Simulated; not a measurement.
# KIn3Ga2S8Se, PBE: a self-consistent calculation at fixed positions

Program: an electronic-structure code (development build), plane waves with its own PAW datasets. The cell is a crystal's, with a point defect. It was generated, and needn't be a real material.

## Input

Lengths are in Å, energies in eV and positions fractional. Keys for the starting density, mixing and convergence are left out.

```yaml
crystal:
  lattice:
    - [4.008219, 6.96758, -0.136334]
    - [-4.035137, 6.983121, -0.012949]
    - [-0.099362, -0.069408, 6.494645]
  atoms:
    - { symbol: K, position: [0.000876, 0.017022, 0.499376] }
    - { symbol: In, position: [0.467355, 0.55778, 0.987257] }
    - { symbol: In, position: [0.987596, 0.513495, 0.044076] }
    - { symbol: In, position: [0.514042, 0.992684, 0.985556] }
    - { symbol: Ga, position: [0.663994, 0.680638, 0.603] }
    - { symbol: Ga, position: [0.358549, 0.333435, 0.407893] }
    - { symbol: S, position: [0.659072, 0.683649, 0.192887] }
    - { symbol: S, position: [0.331852, 0.333999, 0.756835] }
    - { symbol: S, position: [0.82019, 0.366538, 0.749344] }
    - { symbol: S, position: [0.855117, 0.810887, 0.756628] }
    - { symbol: S, position: [0.352612, 0.808502, 0.781038] }
    - { symbol: S, position: [0.199946, 0.600408, 0.257622] }
    - { symbol: S, position: [0.612531, 0.206829, 0.239991] }
    - { symbol: S, position: [0.174477, 0.200932, 0.265319] }
    - { symbol: Se, position: [0.562545, 0.998747, 0.493936] }
kpoints:
  mp_grid: { grid: [3, 3, 3], shift: [0.5, 0.5, 0.5] }
magnetization:
  spin_polarized: true
scf:
  occupations: { method: fermi_dirac }
hamiltonian:
  pseudopotentials: { kind: paw }
  xc: pbe
total_charge: -2
basis:
  ecutwfc: 420
```

## Result

- Free energy: -38573.5968 eV per cell, -2571.5731 eV per atom (its zero depends on the PAW datasets)
- Energy extrapolated to zero smearing: -38573.5334 eV per cell
- Valence electrons: 140
- k-points at the start of the run: 14
- Spin: collinear, with every site's spin moment under 0.01 μB

Electrons near each atom are the smooth valence density's integral over a sphere (radii in Å: K 1.40, In 1.40, Ga 1.40, S 1.32, Se 1.40). The spheres may overlap, only waves up to 11 Å⁻¹ are summed, and the values aren't ionic charges.

| Atom | Electrons |
|---|---|
| K 1 | 7.91 |
| In 2 | 11.62 |
| In 3 | 11.48 |
| In 4 | 11.39 |
| Ga 5 | 12.14 |
| Ga 6 | 12.90 |
| S 7 | 5.45 |
| S 8 | 5.33 |
| S 9 | 5.29 |
| S 10 | 5.32 |
| S 11 | 5.55 |
| S 12 | 5.57 |
| S 13 | 5.51 |
| S 14 | 5.36 |
| Se 15 | 15.29 |

Long-wave Fourier components of the smooth valence density, as its integral over the cell times exp(-iG·r), in electrons:

| h k l | d, Å | Re | Im |
|---|---|---|---|
| 0 1 0 | 6.979 | -4.79 | 4.37 |
| 1 1 0 | 6.974 | -31.7 | 6.14 |
| 1 0 0 | 6.953 | -33.6 | 4.44 |
| 0 0 1 | 6.491 | -5.48 | -0.73 |
| 1 0 -1 | 4.835 | 15.7 | -3.01 |
| 1 1 -1 | 4.803 | -9.26 | -11.3 |
| 0 1 1 | 4.791 | -35.8 | 11.0 |
| 0 1 -1 | 4.716 | -7.08 | 4.44 |
| 1 1 1 | 4.702 | 16.8 | -4.78 |
| 1 0 1 | 4.659 | -7.75 | -6.12 |
| 1 2 0 | 4.032 | 7.63 | 3.45 |
| 1 -1 0 | 4.020 | 5.75 | 10.1 |
| 2 1 0 | 4.017 | 26.6 | -15.4 |
| 0 2 0 | 3.490 | 15.7 | -4.71 |

This state isn't known to be the ground state.
